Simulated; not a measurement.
# BrOs, PBE: a self-consistent calculation at fixed positions

Program: an electronic-structure code (development build), plane waves with its own PAW datasets. The cell is a known structure type with other elements put in, at an estimated volume. It was generated, and needn't be a real material.

## Input

Lengths are in Å, energies in eV and positions fractional. Keys for the starting density, mixing and convergence are left out.

```yaml
crystal:
  lattice:
    - [3.560443, 0.0, 0.0]
    - [0.0, 3.560443, 0.0]
    - [0.0, 0.0, 3.560443]
  atoms:
    - { symbol: Br, position: [0.5, 0.5, 0.5] }
    - { symbol: Os, position: [0.0, 0.0, 0.0] }
kpoints:
  mp_grid: { grid: [5, 5, 5], shift: [0.0, 0.0, 0.0] }
magnetization:
  spin_polarized: false
scf:
  occupations: { method: fermi_dirac }
  lower_state_search: "off"
hamiltonian:
  pseudopotentials: { kind: paw }
  xc: pbe
basis:
  ecutwfc: 420
```

## Result

- Free energy: -14163.0159 eV per cell, -7081.5079 eV per atom (its zero depends on the PAW datasets)
- Energy extrapolated to zero smearing: -14162.9504 eV per cell
- Valence electrons: 23
- k-points at the start of the run: 10
- Spin: not polarised

Electrons near each atom are the smooth valence density's integral over a sphere (radii in Å: Br 1.40, Os 1.40). The spheres may overlap, only waves up to 11 Å⁻¹ are summed, and the values aren't ionic charges.

| Atom | Electrons |
|---|---|
| Br 1 | 5.88 |
| Os 2 | 14.19 |

Long-wave Fourier components of the smooth valence density, as its integral over the cell times exp(-iG·r), in electrons:

| h k l | d, Å | Re | Im |
|---|---|---|---|
| 0 0 1 | 3.560 | 6.90 | 0.00 |
| 0 1 0 | 3.560 | 6.90 | 0.00 |
| 1 0 0 | 3.560 | 6.90 | 0.00 |
| 0 1 1 | 2.518 | 9.20 | 0.00 |
| 0 1 -1 | 2.518 | 9.20 | 0.00 |
| 1 0 1 | 2.518 | 9.20 | 0.00 |
| 1 0 -1 | 2.518 | 9.20 | 0.00 |
| 1 1 0 | 2.518 | 9.20 | 0.00 |
| 1 -1 0 | 2.518 | 9.20 | 0.00 |
| 1 1 1 | 2.056 | 4.56 | 0.00 |
| 1 1 -1 | 2.056 | 4.56 | 0.00 |
| 1 -1 1 | 2.056 | 4.56 | 0.00 |
| 1 -1 -1 | 2.056 | 4.56 | 0.00 |
| 0 0 2 | 1.780 | 4.41 | 0.00 |

This state isn't known to be the ground state.
